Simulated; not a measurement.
# Sr4N8C4, r2SCAN: a self-consistent calculation at fixed positions

Program: an electronic-structure code (development build), plane waves with its own PAW datasets. The cell is a slab in vacuum. It was generated, and needn't be a real material.

## Input

Lengths are in Å, energies in eV and positions fractional. Keys for the starting density, mixing and convergence are left out.

```yaml
crystal:
  lattice:
    - [3.890061, 0.0, 0.0]
    - [1.834703, -3.532501, 0.0]
    - [0.0, 0.0, 36.70222048]
  atoms:
    - { symbol: Sr, position: [0.459285, 0.487323, 0.23159362] }
    - { symbol: Sr, position: [0.050177, 0.157583, 0.37001057] }
    - { symbol: Sr, position: [0.60104, 0.865567, 0.51704868] }
    - { symbol: Sr, position: [0.251964, 0.574611, 0.65539341] }
    - { symbol: "N", position: [0.744863, 0.840746, 0.33733323] }
    - { symbol: "N", position: [0.33192, 0.497094, 0.48180304] }
    - { symbol: "N", position: [0.95367, 0.18366, 0.62133126] }
    - { symbol: "N", position: [0.566376, 0.90049, 0.76840638] }
    - { symbol: "N", position: [0.780659, 0.805702, 0.26635629] }
    - { symbol: "N", position: [0.420846, 0.438108, 0.4078913] }
    - { symbol: "N", position: [0.931228, 0.184673, 0.55493031] }
    - { symbol: "N", position: [0.543523, 0.85864, 0.69374085] }
    - { symbol: C, position: [0.760009, 0.777263, 0.29852719] }
    - { symbol: C, position: [0.335904, 0.505042, 0.44316762] }
    - { symbol: C, position: [0.959718, 0.186351, 0.58718878] }
    - { symbol: C, position: [0.533372, 0.932712, 0.73295673] }
kpoints:
  mp_grid: { grid: [5, 5, 1], shift: [0.5, 0.0, 0.0] }
magnetization:
  spin_polarized: false
scf:
  occupations: { method: methfessel_paxton, width: 0.2106 }
  lower_state_search: "off"
hamiltonian:
  pseudopotentials: { kind: paw }
  xc: r2scan
efield:
  axis: 3
  dipole_correction: true
basis:
  ecutwfc: 500
```

## Result

- Free energy: -18310.5023 eV per cell, -1144.4064 eV per atom (its zero depends on the PAW datasets)
- Energy extrapolated to zero smearing: -18310.4922 eV per cell
- Valence electrons: 96
- k-points at the start of the run: 13
- Spin: not polarised

Electrons near each atom are the smooth valence density's integral over a sphere (radii in Å: Sr 1.40, N 1.02, C 1.06). The spheres may overlap, only waves up to 11 Å⁻¹ are summed, and the values aren't ionic charges.

| Atom | Electrons |
|---|---|
| Sr 1 | 8.00 |
| Sr 2 | 8.06 |
| Sr 3 | 8.03 |
| Sr 4 | 8.07 |
| N 5 | 4.95 |
| N 6 | 4.96 |
| N 7 | 5.31 |
| N 8 | 4.81 |
| N 9 | 5.42 |
| N 10 | 5.10 |
| N 11 | 5.43 |
| N 12 | 4.83 |
| C 13 | 4.78 |
| C 14 | 4.33 |
| C 15 | 5.30 |
| C 16 | 4.31 |

Long-wave Fourier components of the smooth valence density, as the integral over the cell of the density times exp(-iG·r), in electrons:

| h k l | d, Å | Re | Im |
|---|---|---|---|
| 0 0 1 | 36.702 | -51.5 | -4.69 |
| 0 0 2 | 18.351 | -11.3 | -2.14 |
| 0 0 3 | 12.234 | 12.8 | 5.57 |
| 0 0 4 | 9.176 | 7.50 | 1.25 |
| 0 0 5 | 7.340 | -1.56 | -2.11 |
| 0 0 6 | 6.117 | -1.81 | -6.70 |
| 0 0 7 | 5.243 | -13.4 | 9.91 |
| 0 0 8 | 4.588 | 13.8 | -3.67 |
| 0 0 9 | 4.078 | 3.59 | -1.19 |
| 0 0 10 | 3.670 | -6.56 | 0.42 |
| 0 1 0 | 3.533 | 2.14 | 6.09 |
| 0 1 1 | 3.516 | 0.77 | 11.9 |
| 0 1 -1 | 3.516 | -0.62 | -5.69 |
| 0 1 2 | 3.469 | -6.88 | -13.4 |

This state isn't known to be the ground state.
